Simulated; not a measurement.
# I4O2, a composed functional: a self-consistent calculation at fixed positions

Program: an electronic-structure code (development build), plane waves with its own PAW datasets. The cell is a known structure type with other elements put in, then strained and with its atoms displaced. It was generated, and needn't be a real material.

## Input

Lengths are in Å, energies in eV and positions fractional. Keys for the starting density, mixing and convergence are left out.

```yaml
crystal:
  lattice:
    - [4.313045, -0.015894, -0.040649]
    - [-0.014174, 3.934096, -0.083434]
    - [-0.08683, -0.199841, 9.516951]
  atoms:
    - { symbol: I, position: [0.971225, 0.478043, 0.136716] }
    - { symbol: I, position: [0.578889, 0.970726, 0.898734] }
    - { symbol: O, position: [0.960125, 0.998767, 0.995359] }
    - { symbol: O, position: [0.496637, 0.611535, 0.035636] }
    - { symbol: I, position: [0.03318, 0.012364, 0.317132] }
    - { symbol: I, position: [0.570079, 0.535513, 0.643939] }
kpoints:
  mp_grid: { grid: [4, 5, 2], shift: [0.5, 0.0, 0.0] }
magnetization:
  spin_polarized: false
scf:
  occupations: { method: fermi_dirac, width: 0.0444 }
  lower_state_search: "off"
hamiltonian:
  pseudopotentials: { kind: paw }
  xc: { exchange: r2scan, correlation: pbe }
basis:
  ecutwfc: 500
```

## Result

- Free energy: -31237.0984 eV per cell, -5206.1831 eV per atom (its zero depends on the PAW datasets)
- Energy extrapolated to zero smearing: -31237.0858 eV per cell
- Valence electrons: 80
- k-points at the start of the run: 20
- Spin: not polarised

Electrons near each atom are the smooth valence density's integral over a sphere (radii in Å: I 1.40, O 0.95). The spheres may overlap, only waves up to 11 Å⁻¹ are summed, and the values aren't ionic charges.

| Atom | Electrons |
|---|---|
| I 1 | 15.12 |
| I 2 | 15.35 |
| O 3 | 5.75 |
| O 4 | 5.65 |
| I 5 | 15.18 |
| I 6 | 15.07 |

Long-wave Fourier components of the smooth valence density, as its integral over the cell times exp(-iG·r), in electrons:

| h k l | d, Å | Re | Im |
|---|---|---|---|
| 0 0 1 | 9.509 | 18.2 | -5.64 |
| 0 0 2 | 4.755 | -0.05 | -5.75 |
| 1 0 0 | 4.312 | 1.92 | 12.3 |
| 1 0 -1 | 3.955 | 9.42 | 38.6 |
| 0 1 0 | 3.931 | 1.17 | 5.58 |
| 1 0 1 | 3.900 | -7.02 | -28.5 |
| 0 1 -1 | 3.689 | 9.78 | 5.82 |
| 0 1 1 | 3.580 | 0.51 | -0.70 |
| 1 0 -2 | 3.224 | -11.7 | 2.15 |
| 0 0 3 | 3.170 | 15.6 | 9.44 |
| 1 0 2 | 3.165 | -5.53 | 2.70 |
| 0 1 -2 | 3.095 | 0.39 | -35.7 |
| 0 1 2 | 2.969 | 2.32 | 41.0 |
| 1 -1 0 | 2.917 | 9.58 | 6.21 |

This state isn't known to be the ground state.
